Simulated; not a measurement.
# F4Pd2, LDA with spin-orbit coupling: a self-consistent calculation at fixed positions

Program: an electronic-structure code (development build), plane waves with its own PAW datasets. The cell is a crystal's, with a point defect. It was generated, and needn't be a real material. It carries a charge of -1 e.

## Input

Lengths are in Å, energies in eV and positions fractional. Keys for the starting density, mixing and convergence are left out.

```yaml
crystal:
  lattice:
    - [5.034178, 0.110929, -0.024807]
    - [0.110929, 5.034195, -0.048644]
    - [-0.016963, -0.033264, 3.350769]
  atoms:
    - { symbol: F, position: [0.006656, 0.026302, 0.008263] }
    - { symbol: Pd, position: [0.475465, 0.508508, 0.432124] }
    - { symbol: F, position: [0.343725, 0.291779, 0.004123] }
    - { symbol: F, position: [0.164075, 0.819694, 0.523954] }
    - { symbol: Pd, position: [0.71899, 0.701302, 0.975172] }
    - { symbol: F, position: [0.843064, 0.205757, 0.502217] }
kpoints:
  mp_grid: { grid: [4, 4, 5], shift: [0.0, 0.5, 0.5] }
magnetization:
  noncollinear: true
  spin_orbit: true
scf:
  occupations: { method: fermi_dirac, width: 0.105 }
hamiltonian:
  pseudopotentials: { kind: paw_fr }
  xc: lda
total_charge: -1
basis:
  ecutwfc: 420
```

## Result

- Free energy: -16850.8401 eV per cell, -2808.4733 eV per atom (its zero depends on the PAW datasets)
- Energy extrapolated to zero smearing: -16850.7255 eV per cell
- Valence electrons: 65
- k-points at the start of the run: 40
- Spin: spinor wavefunctions, with every site's spin moment under 0.01 μB

Electrons near each atom are the smooth valence density's integral over a sphere (radii in Å: F 0.96, Pd 1.40). The spheres may overlap, only waves up to 11 Å⁻¹ are summed, and the values aren't ionic charges.

| Atom | Electrons |
|---|---|
| F 1 | 6.54 |
| Pd 2 | 17.63 |
| F 3 | 6.69 |
| F 4 | 6.56 |
| Pd 5 | 17.38 |
| F 6 | 6.54 |

Long-wave Fourier components of the smooth valence density, as the integral over the cell of the density times exp(-iG·r), in electrons:

| h k l | d, Å | Re | Im |
|---|---|---|---|
| 1 0 0 | 5.030 | -8.16 | 6.80 |
| 0 1 0 | 5.030 | -10.4 | 7.60 |
| 1 1 0 | 3.638 | 14.9 | -3.25 |
| 1 -1 0 | 3.481 | 29.4 | -0.32 |
| 0 0 1 | 3.350 | 1.15 | -2.70 |
| 0 1 -1 | 2.813 | 8.98 | 0.16 |
| 1 0 -1 | 2.800 | 6.31 | 3.30 |
| 1 0 1 | 2.776 | 2.54 | 11.9 |
| 0 1 1 | 2.764 | 4.58 | 8.20 |
| 2 0 0 | 2.515 | -0.98 | 3.25 |
| 0 2 0 | 2.515 | -5.15 | -4.89 |
| 1 1 -1 | 2.490 | -26.2 | 2.78 |
| 1 1 1 | 2.439 | -23.5 | -6.50 |
| 1 -1 1 | 2.422 | 17.2 | -6.66 |

This state isn't known to be the ground state.
